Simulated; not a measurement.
# Ag2Br6Rb2, PBE: a self-consistent calculation at fixed positions

Program: an electronic-structure code (development build), plane waves with its own PAW datasets. The cell is a known structure type with other elements put in, then strained and with its atoms displaced. It was generated, and needn't be a real material.

## Input

Lengths are in Å, energies in eV and positions fractional. Keys for the starting density, mixing and convergence are left out.

```yaml
crystal:
  lattice:
    - [-3.666748, 3.701866, 4.890423]
    - [3.716759, -3.685764, 4.915875]
    - [3.624171, 3.643187, -4.878337]
  atoms:
    - { symbol: Ag, position: [0.508738, 0.990685, 0.507034] }
    - { symbol: Ag, position: [0.993283, 0.511219, 0.498094] }
    - { symbol: Br, position: [0.76455, 0.267949, 0.492389] }
    - { symbol: Br, position: [0.2615, 0.756605, 0.509977] }
    - { symbol: Rb, position: [0.238905, 0.253763, 0.986084] }
    - { symbol: Rb, position: [0.743403, 0.743407, 0.987052] }
    - { symbol: Br, position: [0.73341, 0.255104, 0.992981] }
    - { symbol: Br, position: [0.208979, 0.236291, 0.482859] }
    - { symbol: Br, position: [0.278116, 0.757662, 0.035072] }
    - { symbol: Br, position: [0.773299, 0.745575, 0.492497] }
kpoints:
  mp_grid: { grid: [3, 3, 4], shift: [0.0, 0.5, 0.5] }
magnetization:
  spin_polarized: false
scf:
  occupations: { method: fermi_dirac }
  lower_state_search: "off"
hamiltonian:
  pseudopotentials: { kind: paw }
  xc: pbe
basis:
  ecutwfc: 420
```

## Result

- Free energy: -38421.7442 eV per cell, -3842.1744 eV per atom (its zero depends on the PAW datasets)
- Energy extrapolated to zero smearing: -38421.7133 eV per cell
- Valence electrons: 98
- k-points at the start of the run: 18
- Spin: not polarised

Electrons near each atom are the smooth valence density's integral over a sphere (radii in Å: Ag 1.40, Br 1.40, Rb 1.40). The spheres may overlap, only waves up to 11 Å⁻¹ are summed, and the values aren't ionic charges.

| Atom | Electrons |
|---|---|
| Ag 1 | 18.24 |
| Ag 2 | 18.41 |
| Br 3 | 6.28 |
| Br 4 | 6.28 |
| Rb 5 | 7.45 |
| Rb 6 | 7.45 |
| Br 7 | 6.18 |
| Br 8 | 6.12 |
| Br 9 | 6.17 |
| Br 10 | 6.22 |

Long-wave Fourier components of the smooth valence density, as its integral over the cell times exp(-iG·r), in electrons:

| h k l | d, Å | Re | Im |
|---|---|---|---|
| 0 1 0 | 5.905 | -0.41 | 2.17 |
| 1 0 0 | 5.888 | 0.97 | 1.79 |
| 0 1 -1 | 5.869 | -0.85 | -3.16 |
| 1 0 -1 | 5.848 | -2.55 | -0.58 |
| 1 -1 0 | 5.222 | -29.6 | 0.63 |
| 0 0 1 | 5.162 | -29.7 | 0.00 |
| 1 1 -1 | 4.903 | 29.1 | 2.37 |
| 1 -1 1 | 3.672 | 30.9 | 0.85 |
| 1 -1 -1 | 3.670 | 30.8 | -0.02 |
| 0 2 -1 | 3.583 | -30.2 | -0.33 |
| 1 1 0 | 3.572 | -30.4 | -2.89 |
| 2 0 -1 | 3.566 | -30.9 | -1.41 |
| 1 1 -2 | 3.538 | -30.3 | 0.47 |
| 1 -2 0 | 3.134 | -0.47 | 4.68 |

This state isn't known to be the ground state.
